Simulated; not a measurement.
# Ca2Cl4O8S, PBE: a self-consistent calculation at fixed positions

Program: an electronic-structure code (development build), plane waves with its own PAW datasets. The cell is a crystal's, with a point defect. It was generated, and needn't be a real material.

## Input

Lengths are in Å, energies in eV and positions fractional. Keys for the starting density, mixing and convergence are left out.

```yaml
crystal:
  lattice:
    - [6.826353, -0.008914, -0.019794]
    - [-2.32212, 6.191552, 0.009225]
    - [-0.567306, -1.483648, 8.810734]
  atoms:
    - { symbol: Ca, position: [0.110389, 0.980655, 0.261673] }
    - { symbol: Ca, position: [0.885359, 0.016335, 0.734813] }
    - { symbol: Cl, position: [0.28846, 0.73066, 0.056437] }
    - { symbol: Cl, position: [0.719686, 0.286336, 0.951821] }
    - { symbol: Cl, position: [0.752004, 0.753628, 0.413796] }
    - { symbol: Cl, position: [0.242096, 0.231758, 0.579634] }
    - { symbol: O, position: [0.815853, 0.818429, 0.045355] }
    - { symbol: O, position: [0.198326, 0.196814, 0.961129] }
    - { symbol: O, position: [0.982524, 0.292791, 0.268956] }
    - { symbol: O, position: [0.007323, 0.708173, 0.725488] }
    - { symbol: O, position: [0.48946, 0.248707, 0.274758] }
    - { symbol: O, position: [0.516273, 0.771447, 0.737498] }
    - { symbol: O, position: [0.240206, 0.736132, 0.417987] }
    - { symbol: O, position: [0.736428, 0.245683, 0.587888] }
    - { symbol: S, position: [0.394952, 0.974937, 0.654162] }
kpoints:
  mp_grid: { grid: [3, 3, 2], shift: [0.0, 0.5, 0.5] }
magnetization:
  spin_polarized: false
scf:
  occupations: { method: fermi_dirac }
  lower_state_search: "off"
hamiltonian:
  pseudopotentials: { kind: paw }
  xc: pbe
basis:
  ecutwfc: 420
```

## Result

- Free energy: -13362.1107 eV per cell, -890.8074 eV per atom (its zero depends on the PAW datasets)
- Energy extrapolated to zero smearing: -13361.3830 eV per cell
- Valence electrons: 102
- k-points at the start of the run: 9
- Spin: not polarised

Electrons near each atom are the smooth valence density's integral over a sphere (radii in Å: Ca 1.40, Cl 1.28, O 0.95, S 1.32). The spheres may overlap, only waves up to 11 Å⁻¹ are summed, and the values aren't ionic charges.

| Atom | Electrons |
|---|---|
| Ca 1 | 8.31 |
| Ca 2 | 8.33 |
| Cl 3 | 5.87 |
| Cl 4 | 5.87 |
| Cl 5 | 5.95 |
| Cl 6 | 6.09 |
| O 7 | 5.14 |
| O 8 | 5.14 |
| O 9 | 5.12 |
| O 10 | 5.16 |
| O 11 | 5.11 |
| O 12 | 5.29 |
| O 13 | 5.16 |
| O 14 | 5.15 |
| S 15 | 4.70 |

Long-wave Fourier components of the smooth valence density, as its integral over the cell times exp(-iG·r), in electrons:

| h k l | d, Å | Re | Im |
|---|---|---|---|
| 0 0 1 | 8.810 | -5.20 | 3.74 |
| 1 0 0 | 6.341 | 10.5 | -2.21 |
| 0 1 0 | 6.103 | 21.1 | 0.84 |
| 1 -1 0 | 5.517 | 4.23 | -2.89 |
| 1 0 -1 | 5.470 | 10.8 | 4.85 |
| 0 1 -1 | 5.458 | 1.03 | -4.83 |
| 1 0 1 | 4.874 | -6.57 | -1.79 |
| 1 -1 1 | 4.772 | -5.54 | -1.62 |
| 0 1 1 | 4.668 | -4.40 | 3.72 |
| 1 -1 -1 | 4.585 | 10.7 | 4.91 |
| 0 0 2 | 4.405 | -8.45 | -4.14 |
| 0 1 -2 | 3.891 | -8.98 | 3.79 |
| 1 0 -2 | 3.842 | -6.80 | -2.06 |
| 1 1 0 | 3.764 | 7.95 | -1.34 |

This state isn't known to be the ground state.
